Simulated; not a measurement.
# O12V4B4C, a composed functional: a self-consistent calculation at fixed positions

Program: an electronic-structure code (development build), plane waves with its own PAW datasets. The cell is a crystal's, with a point defect. It was generated, and needn't be a real material. It carries a charge of +1 e.

## Input

Lengths are in Å, energies in eV and positions fractional. Keys for the starting density, mixing and convergence are left out.

```yaml
crystal:
  lattice:
    - [7.018086, 3.944046, 0.134875]
    - [-2.490255, 4.205401, 0.052873]
    - [-2.371891, 1.53404, 4.921691]
  atoms:
    - { symbol: O, position: [0.473776, 0.984652, 0.75324] }
    - { symbol: O, position: [0.976762, 0.472571, 0.745345] }
    - { symbol: O, position: [0.275707, 0.486327, 0.752326] }
    - { symbol: O, position: [0.774149, 0.989362, 0.751724] }
    - { symbol: O, position: [0.125934, 0.918667, 0.755476] }
    - { symbol: O, position: [0.626763, 0.413876, 0.752251] }
    - { symbol: O, position: [0.037312, 0.536634, 0.255446] }
    - { symbol: O, position: [0.529439, 0.021705, 0.252549] }
    - { symbol: O, position: [0.226874, 0.026557, 0.254796] }
    - { symbol: O, position: [0.724086, 0.524867, 0.252765] }
    - { symbol: O, position: [0.367094, 0.567333, 0.257421] }
    - { symbol: O, position: [0.873322, 0.074556, 0.262034] }
    - { symbol: V, position: [0.991003, 0.993912, 0.984974], spin: 2.0 }
    - { symbol: V, position: [0.502979, 0.491212, 0.01063], spin: -2.0 }
    - { symbol: V, position: [0.241917, 0.270325, 0.488061], spin: 2.0 }
    - { symbol: V, position: [0.741979, 0.764134, 0.471663], spin: -2.0 }
    - { symbol: B, position: [0.105673, 0.626565, 0.741224] }
    - { symbol: B, position: [0.628653, 0.125344, 0.741199] }
    - { symbol: B, position: [0.388584, 0.880688, 0.250206] }
    - { symbol: B, position: [0.881147, 0.358306, 0.255002] }
    - { symbol: C, position: [0.260459, 0.828815, 0.015989] }
kpoints:
  mp_grid: { grid: [3, 4, 4], shift: [0.5, 0.0, 0.0] }
magnetization:
  spin_polarized: true
scf:
  occupations: { method: fermi_dirac }
hamiltonian:
  pseudopotentials: { kind: paw }
  xc: { exchange: r2scan, correlation: pbesol }
total_charge: 1
basis:
  ecutwfc: 500
```

## Result

- Free energy: -19423.2560 eV per cell, -924.9170 eV per atom (its zero depends on the PAW datasets)
- Energy extrapolated to zero smearing: -19423.2294 eV per cell
- Valence electrons: 139
- k-points at the start of the run: 26
- Spin: collinear
- Total spin moment of the cell: about 0.8 μB

Electrons near each atom are the smooth valence density's integral over a sphere (radii in Å: O 0.95, V 1.40, B 1.15, C 1.06). The spheres may overlap, only waves up to 11 Å⁻¹ are summed, and the values aren't ionic charges. The spin moments are the program's own, from other spheres that don't overlap.

| Atom | Electrons | Spin moment, μB |
|---|---|---|
| O 1 | 5.87 | 0.01 |
| O 2 | 6.01 | 0.01 |
| O 3 | 5.79 | 0.02 |
| O 4 | 5.97 | 0.01 |
| O 5 | 5.95 | 0.02 |
| O 6 | 5.86 | 0.02 |
| O 7 | 5.86 | -0.01 |
| O 8 | 6.02 | 0.01 |
| O 9 | 5.79 | 0.00 |
| O 10 | 5.82 | 0.03 |
| O 11 | 5.97 | 0.00 |
| O 12 | 5.95 | 0.00 |
| V 13 | 12.42 | 1.73 |
| V 14 | 12.15 | -1.63 |
| V 15 | 12.49 | 1.54 |
| V 16 | 12.37 | -1.51 |
| B 17 | 4.95 | 0.00 |
| B 18 | 5.06 | 0.00 |
| B 19 | 5.00 | 0.00 |
| B 20 | 4.29 | 0.00 |
| C 21 | 4.23 | 0.19 |

Long-wave Fourier components of the smooth valence density, as the integral over the cell of the density times exp(-iG·r), in electrons:

| h k l | d, Å | Re | Im |
|---|---|---|---|
| 1 0 0 | 7.829 | -0.18 | -2.79 |
| 0 0 1 | 4.915 | 2.17 | -2.54 |
| 1 0 -1 | 4.682 | -0.84 | -4.03 |
| 0 1 1 | 4.415 | 4.18 | 3.71 |
| 0 1 0 | 4.336 | 1.54 | 1.63 |
| 1 -1 -1 | 4.059 | -2.47 | -2.03 |
| 1 1 0 | 3.943 | 2.56 | 2.70 |
| 2 0 0 | 3.914 | -3.24 | -1.76 |
| 1 0 1 | 3.785 | -0.59 | -0.47 |
| 1 1 1 | 3.663 | 25.5 | 1.64 |
| 1 -1 0 | 3.659 | 19.4 | 1.42 |
| 2 0 -1 | 3.482 | 21.7 | -1.16 |
| 2 -1 -1 | 3.120 | -1.96 | 2.04 |
| 2 1 0 | 3.042 | -0.32 | 0.77 |

This state isn't known to be the ground state.
